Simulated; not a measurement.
# Cl2Cu4I6, r2SCAN: a self-consistent calculation at fixed positions

Program: an electronic-structure code (development build), plane waves with its own PAW datasets. The cell is a known structure type with other elements put in, at an estimated volume. It was generated, and needn't be a real material.

## Input

Lengths are in Å, energies in eV and positions fractional. Keys for the starting density, mixing and convergence are left out.

```yaml
crystal:
  lattice:
    - [5.084744, 6.349964, 0.0]
    - [5.084744, -6.349964, 0.0]
    - [0.0, 0.0, -5.87844]
  atoms:
    - { symbol: Cl, position: [0.6722, 0.3278, 0.75] }
    - { symbol: Cl, position: [0.3278, 0.6722, 0.25] }
    - { symbol: Cu, position: [0.851, 0.851, 0.0] }
    - { symbol: Cu, position: [0.149, 0.149, 0.5] }
    - { symbol: Cu, position: [0.149, 0.149, 0.0] }
    - { symbol: Cu, position: [0.851, 0.851, 0.5] }
    - { symbol: I, position: [0.1204, 0.8796, 0.75] }
    - { symbol: I, position: [0.8796, 0.1204, 0.25] }
    - { symbol: I, position: [0.598, 0.836, 0.75] }
    - { symbol: I, position: [0.402, 0.164, 0.25] }
    - { symbol: I, position: [0.836, 0.598, 0.25] }
    - { symbol: I, position: [0.164, 0.402, 0.75] }
kpoints:
  mp_grid: { grid: [3, 3, 3], shift: [0.5, 0.5, 0.0] }
magnetization:
  spin_polarized: false
scf:
  occupations: { method: fermi_dirac }
  lower_state_search: "off"
hamiltonian:
  pseudopotentials: { kind: paw }
  xc: r2scan
basis:
  ecutwfc: 500
```

## Result

- Free energy: -73860.9629 eV per cell, -6155.0802 eV per atom (its zero depends on the PAW datasets)
- Energy extrapolated to zero smearing: -73860.7133 eV per cell
- Valence electrons: 192
- k-points at the start of the run: 8
- Spin: not polarised

Electrons near each atom are the smooth valence density's integral over a sphere (radii in Å: Cl 1.28, Cu 1.40, I 1.40). The spheres may overlap, only waves up to 11 Å⁻¹ are summed, and the values aren't ionic charges.

| Atom | Electrons |
|---|---|
| Cl 1 | 6.04 |
| Cl 2 | 6.04 |
| Cu 3 | 18.57 |
| Cu 4 | 18.57 |
| Cu 5 | 18.57 |
| Cu 6 | 18.57 |
| I 7 | 15.17 |
| I 8 | 15.17 |
| I 9 | 15.07 |
| I 10 | 15.07 |
| I 11 | 15.07 |
| I 12 | 15.07 |

Long-wave Fourier components of the smooth valence density, as its integral over the cell times exp(-iG·r), in electrons:

| h k l | d, Å | Re | Im |
|---|---|---|---|
| 1 0 0 | 7.938 | 50.0 | 0.00 |
| 0 1 0 | 7.938 | 50.0 | 0.00 |
| 1 -1 0 | 6.350 | 70.1 | 0.00 |
| 1 1 0 | 5.085 | -32.0 | 0.00 |
| 0 1 1 | 4.724 | -16.1 | 0.00 |
| 0 1 -1 | 4.724 | 16.1 | 0.00 |
| 1 0 1 | 4.724 | 16.1 | 0.00 |
| 1 0 -1 | 4.724 | -16.1 | 0.00 |
| 1 -1 1 | 4.314 | -17.2 | 0.00 |
| 1 -1 -1 | 4.314 | 17.2 | 0.00 |
| 2 0 0 | 3.969 | -26.4 | 0.00 |
| 0 2 0 | 3.969 | -26.4 | 0.00 |
| 1 -2 0 | 3.908 | 37.9 | 0.00 |
| 2 -1 0 | 3.908 | 37.9 | 0.00 |

This state isn't known to be the ground state.
